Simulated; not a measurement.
# P2, a composed functional: a self-consistent calculation at fixed positions

Program: an electronic-structure code (development build), plane waves with its own PAW datasets. The system is an isolated atom, molecule or cluster in a periodic box.

## Input

Lengths are in Å, energies in eV and positions fractional. Keys for the starting density, mixing and convergence are left out.

```yaml
crystal:
  lattice:
    - [10.645039, 0.0, 0.0]
    - [0.0, 10.645039, 0.0]
    - [0.0, 0.0, 10.645039]
  atoms:
    - { symbol: P, position: [0.5, 0.5, 0.411098385], spin: 1.0 }
    - { symbol: P, position: [0.5, 0.5, 0.588901615], spin: 1.0 }
kpoints:
  mp_grid: { grid: [1, 1, 1], shift: [0.0, 0.0, 0.0] }
magnetization:
  spin_polarized: true
scf:
  occupations: { method: gaussian, width: 0.1097 }
hamiltonian:
  pseudopotentials: { kind: paw }
  xc: { exchange: r2scan, correlation: pbe }
basis:
  ecutwfc: 500
```

## Result

- Free energy: -1516.4061 eV per cell, -758.2031 eV per atom (its zero depends on the PAW datasets)
- Energy extrapolated to zero smearing: -1516.4061 eV per cell
- Valence electrons: 10
- k-points at the start of the run: 1
- Spin: collinear, with every site's spin moment under 0.01 μB

Electrons near each atom are the smooth valence density's integral over a sphere (radii in Å: P 1.39). The spheres may overlap, only waves up to 11 Å⁻¹ are summed, and the values aren't ionic charges.

| Atom | Electrons |
|---|---|
| P 1 | 4.53 |
| P 2 | 4.53 |

Long-wave Fourier components of the smooth valence density, as its integral over the cell times exp(-iG·r), in electrons:

| h k l | d, Å | Re | Im |
|---|---|---|---|
| 0 0 1 | 10.645 | -7.81 | 0.00 |
| 0 1 0 | 10.645 | -9.18 | 0.00 |
| 1 0 0 | 10.645 | -9.18 | 0.00 |
| 0 1 1 | 7.527 | 7.17 | 0.00 |
| 0 1 -1 | 7.527 | 7.17 | 0.00 |
| 1 0 1 | 7.527 | 7.17 | 0.00 |
| 1 0 -1 | 7.527 | 7.17 | 0.00 |
| 1 1 0 | 7.527 | 8.44 | 0.00 |
| 1 -1 0 | 7.527 | 8.44 | 0.00 |
| 1 1 1 | 6.146 | -6.60 | 0.00 |
| 1 1 -1 | 6.146 | -6.60 | 0.00 |
| 1 -1 1 | 6.146 | -6.60 | 0.00 |
| 1 -1 -1 | 6.146 | -6.60 | 0.00 |
| 0 0 2 | 5.322 | 3.27 | 0.00 |

This state isn't known to be the ground state.
